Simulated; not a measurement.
# Ta4Te2, a composed functional: a self-consistent calculation at fixed positions

Program: an electronic-structure code (development build), plane waves with its own PAW datasets. The cell is a known structure type with other elements put in, at an estimated volume. It was generated, and needn't be a real material.

## Input

Lengths are in Å, energies in eV and positions fractional. Keys for the starting density, mixing and convergence are left out.

```yaml
crystal:
  lattice:
    - [0.0, 3.928532, 3.928532]
    - [3.928532, 0.0, 3.928532]
    - [3.928532, 3.928532, 0.0]
  atoms:
    - { symbol: Ta, position: [0.625, 0.625, 0.625] }
    - { symbol: Ta, position: [0.125, 0.625, 0.625] }
    - { symbol: Ta, position: [0.625, 0.625, 0.125] }
    - { symbol: Ta, position: [0.625, 0.125, 0.625] }
    - { symbol: Te, position: [0.0, 0.0, 0.0] }
    - { symbol: Te, position: [0.25, 0.25, 0.25] }
kpoints:
  mp_grid: { grid: [4, 4, 4], shift: [0.0, 0.0, 0.0] }
magnetization:
  spin_polarized: false
scf:
  occupations: { method: gaussian, width: 0.0846 }
  lower_state_search: "off"
hamiltonian:
  pseudopotentials: { kind: paw }
  xc:
    exchange: { pbe: { weight: 1.0, kappa: 1.067, mu: 0.2526 } }
    correlation: pbe
basis:
  ecutwfc: 420
```

## Result

- Free energy: -53971.1593 eV per cell, -8995.1932 eV per atom (its zero depends on the PAW datasets)
- Energy extrapolated to zero smearing: -53971.1442 eV per cell
- Valence electrons: 84
- k-points at the start of the run: 8
- Spin: not polarised

Electrons near each atom are the smooth valence density's integral over a sphere (radii in Å: Ta 1.40, Te 1.40). The spheres may overlap, only waves up to 11 Å⁻¹ are summed, and the values aren't ionic charges.

| Atom | Electrons |
|---|---|
| Ta 1 | 11.43 |
| Ta 2 | 11.43 |
| Ta 3 | 11.43 |
| Ta 4 | 11.43 |
| Te 5 | 14.04 |
| Te 6 | 14.04 |

Long-wave Fourier components of the smooth valence density, as its integral over the cell times exp(-iG·r), in electrons:

| h k l | d, Å | Re | Im |
|---|---|---|---|
| 1 1 1 | 4.536 | -1.17 | -1.17 |
| 0 0 1 | 4.536 | -1.17 | 1.17 |
| 0 1 0 | 4.536 | -1.17 | 1.17 |
| 1 0 0 | 4.536 | -1.17 | 1.17 |
| 0 1 -1 | 2.778 | 17.7 | 0.00 |
| 1 0 -1 | 2.778 | 17.7 | 0.00 |
| 1 1 2 | 2.778 | 17.7 | 0.00 |
| 1 2 1 | 2.778 | 17.7 | 0.00 |
| 1 -1 0 | 2.778 | 17.7 | 0.00 |
| 2 1 1 | 2.778 | 17.7 | 0.00 |
| 0 1 2 | 2.369 | 13.9 | 13.9 |
| 0 2 1 | 2.369 | 13.9 | 13.9 |
| 1 0 2 | 2.369 | 13.9 | 13.9 |
| 1 2 2 | 2.369 | 13.9 | -13.9 |

This state isn't known to be the ground state.
